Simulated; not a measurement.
# Ho4Ge8Ir4, PBE: a self-consistent calculation at fixed positions

Program: an electronic-structure code (development build), plane waves with its own PAW datasets. The cell matches entry 1526087 of the Crystallography Open Database, at 1.042 times its volume per atom.

## Input

Lengths are in Å, energies in eV and positions fractional. Keys for the starting density, mixing and convergence are left out.

```yaml
crystal:
  lattice:
    - [0.0, 0.0, 8.934306]
    - [4.298849, 0.0, 0.0]
    - [2.149424, 8.095321, -4.467153]
  atoms:
    - { symbol: Ho, position: [0.2543, 0.0, 0.0] }
    - { symbol: Ho, position: [0.7457, 0.0, 0.0] }
    - { symbol: Ge, position: [0.0866, 0.4134, 0.1732] }
    - { symbol: Ge, position: [0.9134, 0.5866, 0.8268] }
    - { symbol: Ge, position: [0.5768, 0.4232, 0.1536] }
    - { symbol: Ge, position: [0.4232, 0.5768, 0.8464] }
    - { symbol: Ho, position: [0.7176, 0.7824, 0.4352] }
    - { symbol: Ho, position: [0.2824, 0.2176, 0.5648] }
    - { symbol: Ge, position: [0.6371, 0.2059, 0.5882] }
    - { symbol: Ge, position: [0.0489, 0.7941, 0.4118] }
    - { symbol: Ge, position: [0.3629, 0.7941, 0.4118] }
    - { symbol: Ge, position: [0.9511, 0.2059, 0.5882] }
    - { symbol: Ir, position: [0.3761, 0.3554, 0.2892] }
    - { symbol: Ir, position: [0.0869, 0.6446, 0.7108] }
    - { symbol: Ir, position: [0.6239, 0.6446, 0.7108] }
    - { symbol: Ir, position: [0.9131, 0.3554, 0.2892] }
kpoints:
  mp_grid: { grid: [3, 4, 3], shift: [0.0, 0.0, 0.5] }
magnetization:
  spin_polarized: false
scf:
  occupations: { method: fermi_dirac }
  lower_state_search: "off"
hamiltonian:
  pseudopotentials: { kind: paw }
  xc: pbe
basis:
  ecutwfc: 420
```

## Result

- Free energy: -127379.2301 eV per cell, -7961.2019 eV per atom (its zero depends on the PAW datasets)
- Energy extrapolated to zero smearing: -127377.8229 eV per cell
- Valence electrons: 264
- k-points at the start of the run: 14
- Spin: not polarised

Electrons near each atom are the smooth valence density's integral over a sphere (radii in Å: Ho 1.40, Ge 1.40, Ir 1.40). The spheres may overlap, only waves up to 11 Å⁻¹ are summed, and the values aren't ionic charges.

| Atom | Electrons |
|---|---|
| Ho 1 | 18.85 |
| Ho 2 | 18.85 |
| Ge 3 | 13.42 |
| Ge 4 | 13.42 |
| Ge 5 | 13.03 |
| Ge 6 | 13.03 |
| Ho 7 | 19.09 |
| Ho 8 | 19.09 |
| Ge 9 | 13.30 |
| Ge 10 | 13.30 |
| Ge 11 | 13.30 |
| Ge 12 | 13.30 |
| Ir 13 | 16.27 |
| Ir 14 | 16.27 |
| Ir 15 | 16.27 |
| Ir 16 | 16.27 |

Long-wave Fourier components of the smooth valence density, as its integral over the cell times exp(-iG·r), in electrons:

| h k l | d, Å | Re | Im |
|---|---|---|---|
| 0 0 1 | 8.095 | -29.8 | 0.00 |
| 1 0 0 | 7.822 | 2.64 | 0.00 |
| 1 0 -1 | 7.822 | 2.64 | 0.00 |
| 1 0 1 | 4.620 | -10.6 | 0.00 |
| 1 0 -2 | 4.620 | -10.6 | 0.00 |
| 2 0 -1 | 4.467 | -23.2 | 0.00 |
| 0 1 0 | 4.155 | -19.4 | 0.00 |
| 0 1 1 | 4.155 | -19.4 | 0.00 |
| 0 0 2 | 4.048 | 9.25 | 0.00 |
| 2 0 0 | 3.911 | -11.7 | 0.00 |
| 2 0 -2 | 3.911 | -11.7 | 0.00 |
| 1 1 0 | 3.874 | -13.9 | 0.00 |
| 1 -1 -1 | 3.874 | -13.9 | 0.00 |
| 1 1 -1 | 3.494 | 10.5 | 0.00 |

This state isn't known to be the ground state.
